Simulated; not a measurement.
# Cu2O2, a composed functional +U: a self-consistent calculation at fixed positions

Program: an electronic-structure code (development build), plane waves with its own PAW datasets. The cell is a known structure type with other elements put in, at an estimated volume. It was generated, and needn't be a real material.

## Input

Lengths are in Å, energies in eV and positions fractional. Keys for the starting density, mixing and convergence are left out.

```yaml
crystal:
  lattice:
    - [2.957607, 0.0, 0.0]
    - [0.0, 5.915214, 0.0]
    - [0.0, 0.0, 5.126519]
  atoms:
    - { symbol: Cu, position: [0.0, 0.0, 0.0], spin: 1.0 }
    - { symbol: Cu, position: [0.0, 0.5, 0.0], spin: 1.0 }
    - { symbol: O, position: [0.5, 0.25, 0.5] }
    - { symbol: O, position: [0.5, 0.75, 0.5] }
kpoints:
  mp_grid: { grid: [6, 3, 4], shift: [0.0, 0.5, 0.0] }
magnetization:
  spin_polarized: true
scf:
  occupations: { method: fermi_dirac, width: 0.0178 }
hamiltonian:
  pseudopotentials: { kind: paw }
  xc:
    exchange: { pbe: { weight: 1.0, kappa: 0.922, mu: 0.1148 } }
    correlation: lyp
  hubbard:
    projectors: all-electron-ortho-atomic
    sites:
      - { species: Cu, l: d, u_eff: 5.88 }
      - { species: O, l: p, u_eff: 4.18 }
basis:
  ecutwfc: 420
```

## Result

- Free energy: -14264.3121 eV per cell, -3566.0780 eV per atom (its zero depends on the PAW datasets)
- Energy extrapolated to zero smearing: -14264.3115 eV per cell
- Valence electrons: 50
- k-points at the start of the run: 38 (the crystal's symmetry wasn't imposed)
- Spin: collinear
- Total spin moment of the cell: about 0.0 μB

Electrons near each atom are the smooth valence density's integral over a sphere (radii in Å: Cu 1.40, O 0.95). The spheres may overlap, only waves up to 11 Å⁻¹ are summed, and the values aren't ionic charges. The spin moments are the program's own, from other spheres that don't overlap.

| Atom | Electrons | Spin moment, μB |
|---|---|---|
| Cu 1 | 17.96 | 0.00 |
| Cu 2 | 17.96 | 0.00 |
| O 3 | 5.05 | -1.73 |
| O 4 | 5.05 | 1.74 |

Long-wave Fourier components of the smooth valence density, as its integral over the cell times exp(-iG·r), in electrons:

| h k l | d, Å | Re | Im |
|---|---|---|---|
| 0 0 1 | 5.127 | 23.5 | 0.00 |
| 0 2 0 | 2.958 | 20.6 | 0.00 |
| 1 0 0 | 2.958 | 20.6 | 0.00 |
| 0 0 2 | 2.563 | 34.8 | 0.00 |
| 0 2 1 | 2.562 | 34.5 | 0.00 |
| 0 2 -1 | 2.562 | 34.5 | 0.00 |
| 1 0 1 | 2.562 | 34.4 | 0.00 |
| 1 0 -1 | 2.562 | 34.4 | 0.00 |
| 0 1 2 | 2.352 | 0.00 | -0.04 |
| 0 1 -2 | 2.352 | 0.00 | 0.04 |
| 1 1 1 | 2.351 | 0.00 | -0.05 |
| 1 1 -1 | 2.351 | 0.00 | 0.05 |
| 1 -1 1 | 2.351 | 0.00 | 0.02 |
| 1 2 0 | 2.091 | 29.3 | 0.00 |

This state isn't known to be the ground state.
